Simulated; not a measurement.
# K2CdS8, a composed functional: a self-consistent calculation at fixed positions

Program: an electronic-structure code (development build), plane waves with its own PAW datasets. The cell is a known structure type with other elements put in, then strained and with its atoms displaced. It was generated, and needn't be a real material.

## Input

Lengths are in Å, energies in eV and positions fractional. Keys for the starting density, mixing and convergence are left out.

```yaml
crystal:
  lattice:
    - [6.417602, 0.023624, 0.08017]
    - [-3.188342, 5.66309, -0.1316]
    - [0.075237, -3.900412, 7.08749]
  atoms:
    - { symbol: K, position: [0.803836, 0.598601, 0.416788] }
    - { symbol: K, position: [0.209389, 0.413187, 0.592688] }
    - { symbol: Cd, position: [0.985671, 0.996491, 0.003495] }
    - { symbol: S, position: [0.623457, 0.239436, 0.878102] }
    - { symbol: S, position: [0.37004, 0.749271, 0.127903] }
    - { symbol: S, position: [0.749553, 0.026482, 0.758928] }
    - { symbol: S, position: [0.739725, 0.49587, 0.767568] }
    - { symbol: S, position: [0.282194, 0.031075, 0.756604] }
    - { symbol: S, position: [0.255325, 0.969373, 0.230745] }
    - { symbol: S, position: [0.720077, 0.97594, 0.242214] }
    - { symbol: S, position: [0.265707, 0.511186, 0.226479] }
kpoints:
  mp_grid: { grid: [4, 4, 3], shift: [0.5, 0.5, 0.5] }
magnetization:
  spin_polarized: false
scf:
  occupations: { method: methfessel_paxton, width: 0.0761 }
  lower_state_search: "off"
hamiltonian:
  pseudopotentials: { kind: paw }
  xc: { exchange: { rpbe: 0.44, pbe: 0.56 }, correlation: vwn5 }
basis:
  ecutwfc: 420
```

## Result

- Free energy: -18798.6706 eV per cell, -1708.9701 eV per atom (its zero depends on the PAW datasets)
- Energy extrapolated to zero smearing: -18798.6706 eV per cell
- Valence electrons: 86
- k-points at the start of the run: 24
- Spin: not polarised

Electrons near each atom are the smooth valence density's integral over a sphere (radii in Å: K 1.40, Cd 1.40, S 1.32). The spheres may overlap, only waves up to 11 Å⁻¹ are summed, and the values aren't ionic charges.

| Atom | Electrons |
|---|---|
| K 1 | 7.83 |
| K 2 | 7.83 |
| Cd 3 | 18.80 |
| S 4 | 6.29 |
| S 5 | 6.59 |
| S 6 | 5.82 |
| S 7 | 5.55 |
| S 8 | 5.71 |
| S 9 | 5.90 |
| S 10 | 5.70 |
| S 11 | 5.77 |

Long-wave Fourier components of the smooth valence density, as its integral over the cell times exp(-iG·r), in electrons:

| h k l | d, Å | Re | Im |
|---|---|---|---|
| 0 0 1 | 7.022 | 15.0 | -0.07 |
| 0 1 -1 | 5.523 | 13.5 | 0.56 |
| 1 0 0 | 5.423 | 12.3 | 1.28 |
| 1 -1 0 | 5.331 | 12.9 | 1.29 |
| 1 -1 1 | 5.000 | 15.4 | 1.51 |
| 1 0 -1 | 4.935 | 15.3 | 1.35 |
| 0 1 0 | 4.927 | 14.3 | 0.95 |
| 0 1 -2 | 3.925 | 2.37 | 0.69 |
| 1 0 1 | 3.849 | 4.30 | 0.64 |
| 1 -1 -1 | 3.755 | 4.49 | 1.01 |
| 0 0 2 | 3.511 | 0.39 | -1.67 |
| 1 -1 2 | 3.423 | 31.9 | -0.44 |
| 1 0 -2 | 3.358 | 33.3 | 2.09 |
| 0 1 1 | 3.330 | 32.0 | -0.62 |

This state isn't known to be the ground state.
